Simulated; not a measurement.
# Al2PtSr, a composed functional: a self-consistent calculation at fixed positions

Program: an electronic-structure code (development build), plane waves with its own PAW datasets. The cell is a known structure type with other elements put in, then strained and with its atoms displaced. It was generated, and needn't be a real material.

## Input

Lengths are in Å, energies in eV and positions fractional. Keys for the starting density, mixing and convergence are left out.

```yaml
crystal:
  lattice:
    - [0.005298, 3.425525, 3.421845]
    - [3.419288, 0.005985, 3.421158]
    - [3.41878, 3.42433, 0.006493]
  atoms:
    - { symbol: Al, position: [0.184018, 0.227596, 0.280574] }
    - { symbol: Al, position: [0.770022, 0.717947, 0.75448] }
    - { symbol: Pt, position: [0.513308, 0.488135, 0.435791] }
    - { symbol: Sr, position: [0.971548, 0.968161, 0.029874] }
kpoints:
  mp_grid: { grid: [5, 5, 5], shift: [0.5, 0.5, 0.0] }
magnetization:
  spin_polarized: false
scf:
  occupations: { method: fermi_dirac }
  lower_state_search: "off"
hamiltonian:
  pseudopotentials: { kind: paw }
  xc: { exchange: pbe, correlation: lyp }
basis:
  ecutwfc: 420
```

## Result

- Free energy: -17129.5767 eV per cell, -4282.3942 eV per atom (its zero depends on the PAW datasets)
- Energy extrapolated to zero smearing: -17129.5544 eV per cell
- Valence electrons: 34
- k-points at the start of the run: 63
- Spin: not polarised

Electrons near each atom are the smooth valence density's integral over a sphere (radii in Å: Al 1.40, Pt 1.40, Sr 1.40). The spheres may overlap, only waves up to 11 Å⁻¹ are summed, and the values aren't ionic charges.

| Atom | Electrons |
|---|---|
| Al 1 | 2.03 |
| Al 2 | 2.02 |
| Pt 3 | 16.89 |
| Sr 4 | 8.32 |

Long-wave Fourier components of the smooth valence density, as its integral over the cell times exp(-iG·r), in electrons:

| h k l | d, Å | Re | Im |
|---|---|---|---|
| 1 1 1 | 3.955 | -6.71 | -4.07 |
| 1 0 0 | 3.946 | -6.71 | 2.32 |
| 0 1 0 | 3.945 | -7.42 | 0.22 |
| 0 0 1 | 3.945 | -6.49 | -6.43 |
| 1 0 1 | 3.422 | 15.3 | 3.71 |
| 1 1 0 | 3.418 | 15.6 | 1.38 |
| 0 1 1 | 3.416 | 14.5 | 5.55 |
| 2 1 1 | 2.421 | 11.4 | 3.84 |
| 1 1 2 | 2.419 | 9.42 | 6.10 |
| 1 2 1 | 2.418 | 10.8 | 5.16 |
| 1 -1 0 | 2.416 | 11.9 | -1.42 |
| 0 1 -1 | 2.416 | 11.3 | -1.44 |
| 1 0 -1 | 2.414 | 10.7 | -2.74 |
| 2 1 2 | 2.065 | -2.55 | -3.89 |

This state isn't known to be the ground state.
